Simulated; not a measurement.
# Dy2P2, PBE +U: a self-consistent calculation at fixed positions

Program: an electronic-structure code (development build), plane waves with its own PAW datasets. The cell is a known structure type with other elements put in, at an estimated volume. It was generated, and needn't be a real material.

## Input

Lengths are in Å, energies in eV and positions fractional. Keys for the starting density, mixing and convergence are left out.

```yaml
crystal:
  lattice:
    - [0.0, 2.835046, 2.835046]
    - [5.670092, 0.0, 5.670092]
    - [2.835046, 2.835046, 0.0]
  atoms:
    - { symbol: Dy, position: [0.5, 0.25, 0.5], spin: 5.0 }
    - { symbol: Dy, position: [0.5, 0.75, 0.5], spin: 5.0 }
    - { symbol: P, position: [0.0, 0.0, 0.0] }
    - { symbol: P, position: [0.0, 0.5, 0.0] }
kpoints:
  mp_grid: { grid: [6, 3, 6], shift: [0.0, 0.5, 0.0] }
magnetization:
  spin_polarized: true
scf:
  occupations: { method: fermi_dirac }
hamiltonian:
  pseudopotentials: { kind: paw }
  xc: pbe
  hubbard:
    projectors: all-electron-ortho-atomic
    sites: [{ species: Dy, l: f, u_eff: 4.9 }]
basis:
  ecutwfc: 420
```

## Result

- Free energy: -22727.3365 eV per cell, -5681.8341 eV per atom (its zero depends on the PAW datasets)
- Energy extrapolated to zero smearing: -22727.3277 eV per cell
- Valence electrons: 50
- k-points at the start of the run: 56 (the crystal's symmetry wasn't imposed)
- Spin: collinear
- Total spin moment of the cell: about 10.0 μB

Electrons near each atom are the smooth valence density's integral over a sphere (radii in Å: Dy 1.40, P 1.39). The spheres may overlap, only waves up to 11 Å⁻¹ are summed, and the values aren't ionic charges. The spin moments are the program's own, from other spheres that don't overlap.

| Atom | Electrons | Spin moment, μB |
|---|---|---|
| Dy 1 | 17.70 | 5.00 |
| Dy 2 | 17.70 | 5.00 |
| P 3 | 4.64 | -0.06 |
| P 4 | 4.64 | -0.06 |

Long-wave Fourier components of the smooth valence density, as its integral over the cell times exp(-iG·r), in electrons:

| h k l | d, Å | Re | Im |
|---|---|---|---|
| 0 0 1 | 3.274 | -22.1 | 0.00 |
| 0 2 0 | 3.274 | -22.0 | 0.00 |
| 1 0 0 | 3.274 | -22.1 | 0.00 |
| 1 2 1 | 3.274 | -22.0 | 0.00 |
| 0 2 1 | 2.835 | 27.1 | 0.00 |
| 1 0 1 | 2.835 | 27.1 | 0.00 |
| 1 2 0 | 2.835 | 27.1 | 0.00 |
| 0 2 -1 | 2.005 | 17.7 | 0.00 |
| 1 0 -1 | 2.005 | 17.7 | 0.00 |
| 1 2 2 | 2.005 | 17.6 | 0.00 |
| 1 4 1 | 2.005 | 17.6 | 0.00 |
| 1 -2 0 | 2.005 | 17.7 | 0.00 |
| 2 2 1 | 2.005 | 17.6 | 0.00 |
| 1 1 -1 | 1.917 | 0.00 | -0.03 |

This state isn't known to be the ground state. An open f shell has many self-consistent states, and a run often ends in a higher one.
